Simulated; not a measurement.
# BaF5Cr, r2SCAN +U with spin-orbit coupling: a self-consistent calculation at fixed positions

Program: an electronic-structure code (development build), plane waves with its own PAW datasets. The cell is a crystal's, with a point defect. It was generated, and needn't be a real material.

## Input

Lengths are in Å, energies in eV and positions fractional. Keys for the starting density, mixing and convergence are left out.

```yaml
crystal:
  lattice:
    - [3.6887, 2.128374, 2.276392]
    - [-3.897672, 2.200437, 2.534159]
    - [-0.042077, -4.17421, 2.267805]
  atoms:
    - { symbol: Ba, position: [0.491212, 0.520017, 0.496282] }
    - { symbol: F, position: [0.287903, 0.286243, 0.916686] }
    - { symbol: F, position: [0.903424, 0.247688, 0.241557] }
    - { symbol: F, position: [0.764269, 0.082026, 0.716157] }
    - { symbol: F, position: [0.109993, 0.741447, 0.748274] }
    - { symbol: F, position: [0.76598, 0.741021, 0.092878] }
    - { symbol: Cr, position: [0.019671, 0.015002, 0.992951], spin: 3, spin_axis: [0.21564, 0.48133, 0.8496] }
kpoints:
  mp_grid: { grid: [4, 4, 4], shift: [0.0, 0.0, 0.0] }
magnetization:
  noncollinear: true
  spin_orbit: true
scf:
  occupations: { method: fermi_dirac }
hamiltonian:
  pseudopotentials: { kind: paw_fr }
  xc: r2scan
  hubbard:
    projectors: all-electron-ortho-atomic
    sites: [{ species: Cr, l: d, u_eff: 6.99 }]
total_charge: 1
basis:
  ecutwfc: 500
```

## Result

- Free energy: -13389.8067 eV per cell, -1912.8295 eV per atom (its zero depends on the PAW datasets)
- Energy extrapolated to zero smearing: -13389.8066 eV per cell
- Valence electrons: 58
- k-points at the start of the run: 64
- Spin: spinor wavefunctions
- Total spin moment of the cell: about (0.4, 1.0, 1.7) μB

Electrons near each atom are the smooth valence density's integral over a sphere (radii in Å: Ba 1.40, F 0.96, Cr 1.40). The spheres may overlap, only waves up to 11 Å⁻¹ are summed, and the values aren't ionic charges. The spin moments are the program's own, under a smooth weight round each atom that overlaps its neighbours', so an atom can show some of a neighbour's spin and they needn't add up to the total.

| Atom | Electrons | Spin moment (x, y, z), μB |
|---|---|---|
| Ba 1 | 7.23 | 0.00, 0.00, 0.00 |
| F 2 | 6.72 | 0.02, 0.04, 0.07 |
| F 3 | 6.72 | 0.02, 0.05, 0.09 |
| F 4 | 6.74 | 0.05, 0.11, 0.19 |
| F 5 | 6.72 | 0.02, 0.04, 0.07 |
| F 6 | 6.71 | 0.01, 0.03, 0.06 |
| Cr 7 | 14.52 | 0.43, 0.95, 1.68 |

Eigenvalues of the Hubbard occupation matrices (spin and orbital together):

- Cr 7 3d: 0.09 0.10 0.13 0.21 0.26 0.28 0.28 0.43 0.97 0.97

Long-wave Fourier components of the smooth valence density, as its integral over the cell times exp(-iG·r), in electrons:

| h k l | d, Å | Re | Im |
|---|---|---|---|
| 0 1 0 | 5.009 | 8.48 | -3.34 |
| 1 0 0 | 4.677 | 15.0 | 4.56 |
| 0 0 1 | 4.618 | 14.9 | 6.43 |
| 1 -1 0 | 3.786 | 17.0 | 5.79 |
| 0 1 -1 | 3.715 | 15.0 | -6.28 |
| 1 0 -1 | 3.661 | 6.13 | -1.80 |
| 0 1 1 | 3.146 | 7.81 | 3.35 |
| 1 1 0 | 3.141 | 11.8 | 5.22 |
| 1 0 1 | 3.007 | 18.8 | -2.16 |
| 1 -1 -1 | 2.976 | 11.8 | 0.45 |
| 1 1 -1 | 2.936 | 10.1 | -4.57 |
| 1 -1 1 | 2.882 | 18.2 | -5.16 |
| 0 2 0 | 2.505 | -6.55 | -5.32 |
| 1 -2 0 | 2.401 | -7.40 | 3.59 |

This state isn't known to be the ground state.
